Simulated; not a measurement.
# Sr2Sb2Hg2Se8, PBE: a self-consistent calculation at fixed positions

Program: an electronic-structure code (development build), plane waves with its own PAW datasets. The cell is a known structure type with other elements put in, at an estimated volume. It was generated, and needn't be a real material.

## Input

Lengths are in Å, energies in eV and positions fractional. Keys for the starting density, mixing and convergence are left out.

```yaml
crystal:
  lattice:
    - [-11.06173, 0.0, 0.0]
    - [0.0, -5.483964, 3.387518]
    - [0.0, 5.483964, 3.387518]
  atoms:
    - { symbol: Sr, position: [0.0, 0.2532, 0.2532] }
    - { symbol: Sr, position: [0.5, 0.2532, 0.2532] }
    - { symbol: Sb, position: [0.75, 0.5194, 0.9558] }
    - { symbol: Sb, position: [0.25, 0.9558, 0.5194] }
    - { symbol: Hg, position: [0.75, 0.86097, 0.52687] }
    - { symbol: Hg, position: [0.25, 0.52687, 0.86097] }
    - { symbol: Se, position: [0.92374, 0.72152, 0.18248] }
    - { symbol: Se, position: [0.07626, 0.18248, 0.72152] }
    - { symbol: Se, position: [0.57626, 0.72152, 0.18248] }
    - { symbol: Se, position: [0.42374, 0.18248, 0.72152] }
    - { symbol: Se, position: [0.75, 0.1446, 0.9624] }
    - { symbol: Se, position: [0.25, 0.9624, 0.1446] }
    - { symbol: Se, position: [0.75, 0.4286, 0.5574] }
    - { symbol: Se, position: [0.25, 0.5574, 0.4286] }
kpoints:
  mp_grid: { grid: [2, 3, 3], shift: [0.5, 0.0, 0.0] }
magnetization:
  spin_polarized: false
scf:
  occupations: { method: fermi_dirac }
  lower_state_search: "off"
hamiltonian:
  pseudopotentials: { kind: paw }
  xc: pbe
basis:
  ecutwfc: 420
```

## Result

- Free energy: -91443.5822 eV per cell, -6531.6844 eV per atom (its zero depends on the PAW datasets)
- Energy extrapolated to zero smearing: -91443.4861 eV per cell
- Valence electrons: 218
- k-points at the start of the run: 4
- Spin: not polarised

Electrons near each atom are the smooth valence density's integral over a sphere (radii in Å: Sr 1.40, Sb 1.40, Hg 1.40, Se 1.40). The spheres may overlap, only waves up to 11 Å⁻¹ are summed, and the values aren't ionic charges.

| Atom | Electrons |
|---|---|
| Sr 1 | 7.94 |
| Sr 2 | 7.94 |
| Sb 3 | 13.44 |
| Sb 4 | 13.44 |
| Hg 5 | 18.57 |
| Hg 6 | 18.57 |
| Se 7 | 15.09 |
| Se 8 | 15.09 |
| Se 9 | 15.09 |
| Se 10 | 15.09 |
| Se 11 | 15.14 |
| Se 12 | 15.14 |
| Se 13 | 15.14 |
| Se 14 | 15.14 |

Long-wave Fourier components of the smooth valence density, as its integral over the cell times exp(-iG·r), in electrons:

| h k l | d, Å | Re | Im |
|---|---|---|---|
| 0 0 1 | 5.764 | -3.58 | -1.04 |
| 0 1 0 | 5.764 | -3.58 | -1.04 |
| 2 0 0 | 5.531 | -68.1 | 0.00 |
| 0 1 -1 | 5.484 | -48.7 | 0.00 |
| 1 1 0 | 5.112 | -7.35 | -8.11 |
| 1 -1 0 | 5.112 | 7.35 | -8.11 |
| 1 0 1 | 5.112 | 7.35 | 8.11 |
| 1 0 -1 | 5.112 | -7.35 | 8.11 |
| 1 1 -1 | 4.913 | 18.3 | 0.00 |
| 1 -1 1 | 4.913 | -18.3 | 0.00 |
| 2 1 0 | 3.991 | 11.9 | -21.2 |
| 2 -1 0 | 3.991 | 11.9 | 21.2 |
| 2 0 1 | 3.991 | 11.9 | -21.2 |
| 2 0 -1 | 3.991 | 11.9 | 21.2 |

This state isn't known to be the ground state.
